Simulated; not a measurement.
# SrO6SiTl, r2SCAN: a self-consistent calculation at fixed positions

Program: an electronic-structure code (development build), plane waves with its own PAW datasets. The cell is a known structure type with other elements put in, then strained and with its atoms displaced. It was generated, and needn't be a real material.

## Input

Lengths are in Å, energies in eV and positions fractional. Keys for the starting density, mixing and convergence are left out.

```yaml
crystal:
  lattice:
    - [2.481606, 4.314206, -0.144912]
    - [-2.572344, 4.366593, -0.05748]
    - [-0.093271, -0.124655, 5.292881]
  atoms:
    - { symbol: Sr, position: [0.017156, 0.988118, 0.017682] }
    - { symbol: O, position: [0.406224, 0.618588, 0.322622] }
    - { symbol: O, position: [0.004619, 0.35651, 0.300431] }
    - { symbol: O, position: [0.62178, 0.024691, 0.30752] }
    - { symbol: O, position: [0.992218, 0.619603, 0.681806] }
    - { symbol: O, position: [0.625139, 0.384584, 0.712444] }
    - { symbol: O, position: [0.368739, 0.995529, 0.717279] }
    - { symbol: Si, position: [0.678122, 0.67745, 0.510777] }
    - { symbol: Tl, position: [0.331918, 0.323233, 0.515952] }
kpoints:
  mp_grid: { grid: [4, 4, 4], shift: [0.0, 0.0, 0.0] }
magnetization:
  spin_polarized: false
scf:
  occupations: { method: tetrahedron }
  lower_state_search: "off"
hamiltonian:
  pseudopotentials: { kind: paw }
  xc: r2scan
basis:
  ecutwfc: 500
```

## Result

- Free energy: -19058.4753 eV per cell, -2117.6084 eV per atom (its zero depends on the PAW datasets)
- Valence electrons: 63
- k-points at the start of the run: 36
- Spin: not polarised

Electrons near each atom are the smooth valence density's integral over a sphere (radii in Å: Sr 1.40, O 0.95, Si 1.40, Tl 1.40). The spheres may overlap, only waves up to 11 Å⁻¹ are summed, and the values aren't ionic charges.

| Atom | Electrons |
|---|---|
| Sr 1 | 8.08 |
| O 2 | 5.77 |
| O 3 | 5.75 |
| O 4 | 5.74 |
| O 5 | 5.91 |
| O 6 | 5.74 |
| O 7 | 5.74 |
| Si 8 | 5.30 |
| Tl 9 | 12.96 |

Long-wave Fourier components of the smooth valence density, as its integral over the cell times exp(-iG·r), in electrons:

| h k l | d, Å | Re | Im |
|---|---|---|---|
| 0 0 1 | 5.286 | -15.9 | 0.77 |
| 0 1 0 | 4.407 | -2.76 | -7.11 |
| 1 1 0 | 4.336 | -3.22 | 4.20 |
| 1 0 0 | 4.323 | -3.76 | -6.23 |
| 1 0 -1 | 3.439 | 9.46 | 5.63 |
| 1 1 -1 | 3.433 | 11.4 | -4.32 |
| 0 1 1 | 3.397 | 10.5 | 4.01 |
| 0 1 -1 | 3.373 | 11.9 | 6.68 |
| 1 1 1 | 3.277 | 10.6 | -7.09 |
| 1 0 1 | 3.261 | 10.9 | 3.85 |
| 0 0 2 | 2.643 | -8.83 | -0.34 |
| 1 2 0 | 2.533 | -0.61 | 1.83 |
| 1 -1 0 | 2.525 | -0.36 | -1.34 |
| 2 1 0 | 2.485 | -3.31 | 0.63 |

This state isn't known to be the ground state.
